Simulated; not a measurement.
# Zr4Ru8, PBEsol with spin-orbit coupling: a self-consistent calculation at fixed positions

Program: an electronic-structure code (development build), plane waves with its own PAW datasets. The cell matches entry 1539261 of the Crystallography Open Database, at 1.007 times its volume per atom.

## Input

Lengths are in Å, energies in eV and positions fractional. Keys for the starting density, mixing and convergence are left out.

```yaml
crystal:
  lattice:
    - [5.152972, 0.0, 0.0]
    - [-2.576486, 4.462608, 0.0]
    - [0.0, 0.0, 8.528816]
  atoms:
    - { symbol: Zr, position: [0.3333, 0.6667, 0.058] }
    - { symbol: Zr, position: [0.6666, 0.3333, 0.558] }
    - { symbol: Zr, position: [0.3333, 0.6667, 0.442] }
    - { symbol: Zr, position: [0.6667, 0.3334, 0.942] }
    - { symbol: Ru, position: [0.833, 0.666, 0.25] }
    - { symbol: Ru, position: [0.167, 0.833, 0.75] }
    - { symbol: Ru, position: [0.334, 0.167, 0.25] }
    - { symbol: Ru, position: [0.167, 0.334, 0.75] }
    - { symbol: Ru, position: [0.833, 0.167, 0.25] }
    - { symbol: Ru, position: [0.666, 0.833, 0.75] }
    - { symbol: Ru, position: [0.0, 0.0, 0.0] }
    - { symbol: Ru, position: [0.0, 0.0, 0.5] }
kpoints:
  mp_grid: { grid: [4, 4, 2], shift: [0.0, 0.0, 0.0] }
magnetization:
  noncollinear: true
  spin_orbit: true
scf:
  occupations: { method: fermi_dirac }
hamiltonian:
  pseudopotentials: { kind: paw_fr }
  xc: pbesol
basis:
  ecutwfc: 420
```

## Result

- Free energy: -63066.5710 eV per cell, -5255.5476 eV per atom (its zero depends on the PAW datasets)
- Energy extrapolated to zero smearing: -63066.3501 eV per cell
- Valence electrons: 176
- k-points at the start of the run: 14
- Spin: spinor wavefunctions, with every site's spin moment under 0.01 μB

Electrons near each atom are the smooth valence density's integral over a sphere (radii in Å: Zr 1.40, Ru 1.40). The spheres may overlap, only waves up to 11 Å⁻¹ are summed, and the values aren't ionic charges.

| Atom | Electrons |
|---|---|
| Zr 1 | 10.04 |
| Zr 2 | 10.04 |
| Zr 3 | 10.04 |
| Zr 4 | 10.04 |
| Ru 5 | 15.43 |
| Ru 6 | 15.43 |
| Ru 7 | 15.43 |
| Ru 8 | 15.43 |
| Ru 9 | 15.43 |
| Ru 10 | 15.43 |
| Ru 11 | 15.42 |
| Ru 12 | 15.42 |

Long-wave Fourier components of the smooth valence density, as its integral over the cell times exp(-iG·r), in electrons:

| h k l | d, Å | Re | Im |
|---|---|---|---|
| 0 1 0 | 4.463 | 20.7 | 0.00 |
| 1 0 0 | 4.463 | 20.7 | 0.00 |
| 1 -1 0 | 4.463 | 20.7 | -0.01 |
| 0 0 2 | 4.264 | -24.8 | 0.00 |
| 0 1 1 | 3.954 | -11.0 | 0.00 |
| 0 1 -1 | 3.954 | 11.0 | 0.00 |
| 1 0 1 | 3.954 | 11.0 | 0.00 |
| 1 0 -1 | 3.954 | -11.0 | 0.00 |
| 1 -1 1 | 3.954 | -11.0 | 0.00 |
| 1 -1 -1 | 3.954 | 11.0 | 0.00 |
| 0 1 2 | 3.083 | 1.02 | 0.00 |
| 0 1 -2 | 3.083 | 1.03 | 0.00 |
| 1 0 2 | 3.083 | 1.02 | 0.00 |
| 1 0 -2 | 3.083 | 1.03 | 0.00 |

This state isn't known to be the ground state.
